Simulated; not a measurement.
# KH4, a composed functional: a self-consistent calculation at fixed positions

Program: an electronic-structure code (development build), plane waves with its own PAW datasets. The system is an isolated atom, molecule or cluster in a periodic box.

## Input

Lengths are in Å, energies in eV and positions fractional. Keys for the starting density, mixing and convergence are left out.

```yaml
crystal:
  lattice:
    - [11.084672, 0.0, 0.0]
    - [0.0, 11.416627, 0.0]
    - [0.0, 0.0, 11.219834]
  atoms:
    - { symbol: K, position: [0.529932046, 0.50556954, 0.46360041] }
    - { symbol: H, position: [0.353195304, 0.470606437, 0.348940448] }
    - { symbol: H, position: [0.646804696, 0.342925632, 0.478556465] }
    - { symbol: H, position: [0.46125308, 0.567916332, 0.651059552] }
    - { symbol: H, position: [0.62840758, 0.657074368, 0.374517841] }
kpoints:
  mp_grid: { grid: [1, 1, 1], shift: [0, 0, 0] }
magnetization:
  spin_polarized: false
scf:
  occupations: { method: fermi_dirac }
hamiltonian:
  pseudopotentials: { kind: paw }
  xc:
    exchange: pbe
    correlation: pbe
    exx: [{ coeff: 0.21, omega: 0.544 }, { coeff: 0.115 }]
basis:
  ecutwfc: 420
```

## Result

- Free energy: -1591.5914 eV per cell, -318.3183 eV per atom (its zero depends on the PAW datasets)
- Valence electrons: 13
- k-points at the start of the run: 1
- Spin: not polarised

Electrons near each atom are the smooth valence density's integral over a sphere (radii in Å: K 1.40, H 0.66). The spheres may overlap, only waves up to 11 Å⁻¹ are summed, and the values aren't ionic charges.

| Atom | Electrons |
|---|---|
| K 1 | 7.87 |
| H 2 | 0.47 |
| H 3 | 0.48 |
| H 4 | 0.47 |
| H 5 | 0.48 |

Long-wave Fourier components of the smooth valence density, as its integral over the cell times exp(-iG·r), in electrons:

| h k l | d, Å | Re | Im |
|---|---|---|---|
| 0 1 0 | 11.417 | -11.3 | 0.53 |
| 0 0 1 | 11.220 | -11.0 | -2.75 |
| 1 0 0 | 11.085 | -11.0 | 2.03 |
| 0 1 1 | 8.002 | 9.73 | 2.15 |
| 0 1 -1 | 8.002 | 9.61 | -2.45 |
| 1 1 0 | 7.953 | 9.84 | -1.92 |
| 1 -1 0 | 7.953 | 9.90 | -0.63 |
| 1 0 1 | 7.885 | 9.98 | -0.12 |
| 1 0 -1 | 7.885 | 8.96 | -4.13 |
| 1 1 1 | 6.488 | -8.92 | 0.62 |
| 1 1 -1 | 6.488 | -8.53 | 3.00 |
| 1 -1 1 | 6.488 | -8.62 | -1.12 |
| 1 -1 -1 | 6.488 | -8.17 | 3.44 |
| 0 2 0 | 5.708 | 7.95 | -0.88 |

This state isn't known to be the ground state.
